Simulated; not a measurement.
# F6ZnSn, PBE: a self-consistent calculation at fixed positions

Program: an electronic-structure code (development build), plane waves with its own PAW datasets. The cell is a known structure type with other elements put in, then strained and with its atoms displaced. It was generated, and needn't be a real material.

## Input

Lengths are in Å, energies in eV and positions fractional. Keys for the starting density, mixing and convergence are left out.

```yaml
crystal:
  lattice:
    - [5.324289, 0.090163, -0.074448]
    - [-2.584062, 4.539684, 0.026327]
    - [-0.118924, -3.067809, 4.694886]
  atoms:
    - { symbol: F, position: [0.436892, 0.233761, 0.256227] }
    - { symbol: F, position: [0.035471, 0.438958, 0.250883] }
    - { symbol: F, position: [0.813587, 0.819338, 0.255367] }
    - { symbol: F, position: [0.575004, 0.776073, 0.762232] }
    - { symbol: F, position: [0.988292, 0.591943, 0.778976] }
    - { symbol: F, position: [0.192367, 0.188617, 0.760847] }
    - { symbol: Zn, position: [0.508293, 0.004662, 0.502439] }
    - { symbol: Sn, position: [0.999622, 0.988754, 0.992745] }
kpoints:
  mp_grid: { grid: [4, 5, 4], shift: [0.5, 0.5, 0.0] }
magnetization:
  spin_polarized: false
scf:
  occupations: { method: fermi_dirac }
  lower_state_search: "off"
hamiltonian:
  pseudopotentials: { kind: paw }
  xc: pbe
basis:
  ecutwfc: 420
```

## Result

- Free energy: -14193.4983 eV per cell, -1774.1873 eV per atom (its zero depends on the PAW datasets)
- Energy extrapolated to zero smearing: -14193.4983 eV per cell
- Valence electrons: 68
- k-points at the start of the run: 40
- Spin: not polarised

Electrons near each atom are the smooth valence density's integral over a sphere (radii in Å: F 0.96, Zn 1.40, Sn 1.40). The spheres may overlap, only waves up to 11 Å⁻¹ are summed, and the values aren't ionic charges.

| Atom | Electrons |
|---|---|
| F 1 | 6.65 |
| F 2 | 6.67 |
| F 3 | 6.65 |
| F 4 | 6.67 |
| F 5 | 6.76 |
| F 6 | 6.66 |
| Zn 7 | 10.42 |
| Sn 8 | 12.83 |

Long-wave Fourier components of the smooth valence density, as the integral over the cell of the density times exp(-iG·r), in electrons:

| h k l | d, Å | Re | Im |
|---|---|---|---|
| 0 0 1 | 4.686 | 2.25 | 0.44 |
| 1 0 0 | 4.397 | 6.26 | -0.08 |
| 0 1 -1 | 4.362 | 6.40 | 0.40 |
| 1 -1 0 | 4.344 | 6.70 | -0.62 |
| 1 0 -1 | 3.939 | 15.3 | -0.95 |
| 0 1 0 | 3.832 | 14.3 | 1.26 |
| 1 -1 1 | 3.773 | 13.7 | -0.27 |
| 1 -1 -1 | 2.808 | 18.6 | -1.23 |
| 0 1 -2 | 2.794 | 20.0 | 0.31 |
| 1 0 1 | 2.773 | 20.1 | -0.29 |
| 1 1 -1 | 2.689 | 1.46 | -0.46 |
| 2 -1 0 | 2.660 | 4.47 | -0.44 |
| 1 -2 1 | 2.611 | -0.94 | -0.84 |
| 1 0 -2 | 2.438 | -4.90 | -1.10 |

This state isn't known to be the ground state.
